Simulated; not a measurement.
# NiFe, PBE: a self-consistent calculation at fixed positions

Program: an electronic-structure code (development build), plane waves with its own PAW datasets. The cell is a known structure type with other elements put in, at an estimated volume. It was generated, and needn't be a real material.

## Input

Lengths are in Å, energies in eV and positions fractional. Keys for the starting density, mixing and convergence are left out.

```yaml
crystal:
  lattice:
    - [2.86223154, 0.0, 0.0]
    - [0.0, 2.86223154, 0.0]
    - [0.0, 0.0, 2.86223154]
  atoms:
    - { symbol: Ni, position: [0.0, 0.0, 0.0], spin: 1.75, spin_axis: [0.54549, -0.56036, -0.62325] }
    - { symbol: Fe, position: [0.5, 0.5, 0.5], spin: 3.49, spin_axis: [-0.18667, 0.95709, -0.22165] }
kpoints:
  mp_grid: { grid: [6, 6, 6], shift: [0.5, 0.5, 0.5] }
magnetization:
  noncollinear: true
  spin_orbit: false
scf:
  occupations: { method: fermi_dirac }
hamiltonian:
  pseudopotentials: { kind: paw }
  xc: pbe
basis:
  ecutwfc: 420
```

## Result

The moments were held by a constraint that the input above leaves out: spin_locking {"lock_directions": true}.

- Free energy: -10319.8754 eV per cell, -5159.9377 eV per atom (its zero depends on the PAW datasets)
- Energy extrapolated to zero smearing: -10319.8075 eV per cell
- Valence electrons: 34
- k-points at the start of the run: 10
- Spin: spinor wavefunctions
- Total spin moment of the cell: about (-0.5, 2.8, -0.6) μB

Electrons near each atom are the smooth valence density's integral over a sphere (radii in Å: Ni 1.38, Fe 1.40). The spheres may overlap, only waves up to 11 Å⁻¹ are summed, and the values aren't ionic charges. The spin moments are the program's own, under a smooth weight round each atom that overlaps its neighbours', so an atom can show some of a neighbour's spin and they needn't add up to the total.

| Atom | Electrons | Spin moment (x, y, z), μB |
|---|---|---|
| Ni 1 | 17.85 | -0.01, 0.07, -0.02 |
| Fe 2 | 15.66 | -0.51, 2.62, -0.61 |

Long-wave Fourier components of the smooth valence density, as the integral over the cell of the density times exp(-iG·r), in electrons:

| h k l | d, Å | Re | Im |
|---|---|---|---|
| 0 0 1 | 2.862 | 2.23 | 0.00 |
| 0 1 0 | 2.862 | 2.23 | 0.00 |
| 1 0 0 | 2.862 | 2.23 | 0.00 |
| 0 1 1 | 2.024 | 19.0 | 0.00 |
| 0 1 -1 | 2.024 | 19.0 | 0.00 |
| 1 0 1 | 2.024 | 19.0 | 0.00 |
| 1 0 -1 | 2.024 | 19.0 | 0.00 |
| 1 1 0 | 2.024 | 19.0 | 0.00 |
| 1 -1 0 | 2.024 | 19.0 | 0.00 |
| 1 1 1 | 1.653 | 1.92 | 0.00 |
| 1 1 -1 | 1.653 | 1.92 | 0.00 |
| 1 -1 1 | 1.653 | 1.92 | 0.00 |
| 1 -1 -1 | 1.653 | 1.92 | 0.00 |
| 0 0 2 | 1.431 | 12.9 | 0.00 |
